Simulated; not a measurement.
# Na6P2S8, PBE: a self-consistent calculation at fixed positions

Program: an electronic-structure code (development build), plane waves with its own PAW datasets. The cell is disordered. It was generated, and needn't be a real material.

## Input

Lengths are in Å, energies in eV and positions fractional. Keys for the starting density, mixing and convergence are left out.

```yaml
crystal:
  lattice:
    - [7.696745, -0.249164, -0.300515]
    - [0.454103, 7.92936, -0.487271]
    - [0.198345, -1.646122, 6.184134]
  atoms:
    - { symbol: Na, position: [0.987482, 0.392291, 0.926643] }
    - { symbol: Na, position: [0.925052, 0.306711, 0.393824] }
    - { symbol: Na, position: [0.360371, 0.462417, 0.330755] }
    - { symbol: Na, position: [0.208528, 0.764183, 0.801681] }
    - { symbol: Na, position: [0.541141, 0.751461, 0.120407] }
    - { symbol: Na, position: [0.563974, 0.326661, 0.836341] }
    - { symbol: P, position: [0.73424, 0.979689, 0.606079] }
    - { symbol: P, position: [0.251786, 0.235591, 0.583221] }
    - { symbol: S, position: [0.74528, 0.08481, 0.015226] }
    - { symbol: S, position: [0.91139, 0.692606, 0.507245] }
    - { symbol: S, position: [0.873339, 0.91016, 0.231189] }
    - { symbol: S, position: [0.130378, 0.716377, 0.224524] }
    - { symbol: S, position: [0.602511, 0.69064, 0.639491] }
    - { symbol: S, position: [0.560651, 0.152315, 0.359225] }
    - { symbol: S, position: [0.410943, 0.948649, 0.558562] }
    - { symbol: S, position: [0.060692, 0.982678, 0.558265] }
kpoints:
  mp_grid: { grid: [3, 3, 3], shift: [0.0, 0.5, 0.5] }
magnetization:
  spin_polarized: false
scf:
  occupations: { method: fermi_dirac }
  lower_state_search: "off"
hamiltonian:
  pseudopotentials: { kind: paw }
  xc: pbe
basis:
  ecutwfc: 420
```

## Result

- Free energy: -17645.4068 eV per cell, -1102.8379 eV per atom (its zero depends on the PAW datasets)
- Energy extrapolated to zero smearing: -17645.2931 eV per cell
- Valence electrons: 112
- k-points at the start of the run: 14
- Spin: not polarised

Electrons near each atom are the smooth valence density's integral over a sphere (radii in Å: Na 1.40, P 1.39, S 1.32). The spheres may overlap, only waves up to 11 Å⁻¹ are summed, and the values aren't ionic charges.

| Atom | Electrons |
|---|---|
| Na 1 | 8.20 |
| Na 2 | 8.24 |
| Na 3 | 8.25 |
| Na 4 | 8.22 |
| Na 5 | 8.22 |
| Na 6 | 8.27 |
| P 7 | 4.29 |
| P 8 | 4.24 |
| S 9 | 5.20 |
| S 10 | 5.20 |
| S 11 | 5.22 |
| S 12 | 5.23 |
| S 13 | 5.15 |
| S 14 | 5.15 |
| S 15 | 5.17 |
| S 16 | 5.26 |

Long-wave Fourier components of the smooth valence density, as its integral over the cell times exp(-iG·r), in electrons:

| h k l | d, Å | Re | Im |
|---|---|---|---|
| 1 0 0 | 7.703 | -0.81 | 3.60 |
| 0 1 0 | 7.553 | 1.46 | 3.68 |
| 0 0 1 | 6.079 | -11.0 | -1.57 |
| 0 1 -1 | 5.687 | -8.49 | -0.15 |
| 1 1 0 | 5.473 | 7.26 | 6.41 |
| 1 -1 0 | 5.316 | -8.58 | 9.48 |
| 1 0 1 | 4.797 | 0.52 | 3.37 |
| 1 0 -1 | 4.748 | -5.67 | 5.51 |
| 1 1 -1 | 4.601 | -1.23 | -2.44 |
| 1 -1 1 | 4.549 | 3.83 | 1.10 |
| 0 1 1 | 4.143 | -5.03 | 4.15 |
| 2 0 0 | 3.852 | 15.4 | -1.12 |
| 0 2 -1 | 3.784 | -2.28 | 8.71 |
| 0 2 0 | 3.776 | -16.4 | 15.5 |

This state isn't known to be the ground state.
